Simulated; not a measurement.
# LuI3, r2SCAN0: a self-consistent calculation at fixed positions

Program: an electronic-structure code (development build), plane waves with its own PAW datasets. The cell is a known structure type with other elements put in, then strained and with its atoms displaced. It was generated, and needn't be a real material.

## Input

Lengths are in Å, energies in eV and positions fractional. Keys for the starting density, mixing and convergence are left out.

```yaml
crystal:
  lattice:
    - [5.315755, 0.007005, 0.002152]
    - [0.007005, 5.331488, 0.012053]
    - [0.002152, 0.012053, 5.336524]
  atoms:
    - { symbol: Lu, position: [0.046865, 0.039231, 0.990365] }
    - { symbol: I, position: [0.96207, 0.474212, 0.484693] }
    - { symbol: I, position: [0.433315, 0.961731, 0.520347] }
    - { symbol: I, position: [0.490235, 0.573485, 0.99151] }
kpoints:
  mp_grid: { grid: [2, 2, 2], shift: [0, 0, 0] }
magnetization:
  spin_polarized: false
scf:
  occupations: { method: fermi_dirac }
hamiltonian:
  pseudopotentials: { kind: paw }
  xc: r2scan0
basis:
  ecutwfc: 500
```

## Result

The hybrid ran on the mesh above. Its free energy and density were then corrected to a 4×4×4 mesh, by adding the change that an r2SCAN run showed between the two meshes.

- Free energy: -37325.3379 eV per cell, -9331.3345 eV per atom (its zero depends on the PAW datasets)
- Valence electrons: 76
- k-points at the start of the run: 8
- Spin: not polarised

Electrons near each atom are the smooth valence density's integral over a sphere (radii in Å: Lu 1.40, I 1.40). The spheres may overlap, only waves up to 11 Å⁻¹ are summed, and the values aren't ionic charges.

| Atom | Electrons |
|---|---|
| Lu 1 | 22.33 |
| I 2 | 15.09 |
| I 3 | 15.11 |
| I 4 | 15.11 |

Long-wave Fourier components of the smooth valence density, as its integral over the cell times exp(-iG·r), in electrons:

| h k l | d, Å | Re | Im |
|---|---|---|---|
| 0 0 1 | 5.337 | 6.92 | 2.48 |
| 0 1 0 | 5.331 | 7.50 | 2.17 |
| 1 0 0 | 5.316 | 6.79 | -9.64 |
| 0 1 1 | 3.780 | 7.28 | 3.13 |
| 1 1 0 | 3.769 | 6.79 | -26.7 |
| 1 0 1 | 3.768 | 6.63 | -6.34 |
| 1 0 -1 | 3.765 | 4.06 | -2.21 |
| 0 1 -1 | 3.763 | 8.40 | -3.29 |
| 1 -1 0 | 3.759 | 5.54 | 1.94 |
| 1 1 1 | 3.084 | 43.1 | -1.38 |
| 1 -1 -1 | 3.077 | 46.5 | 5.69 |
| 1 1 -1 | 3.073 | 40.6 | -3.93 |
| 1 -1 1 | 3.070 | 46.4 | 8.10 |
| 0 0 2 | 2.668 | 42.3 | 2.31 |

This state isn't known to be the ground state.
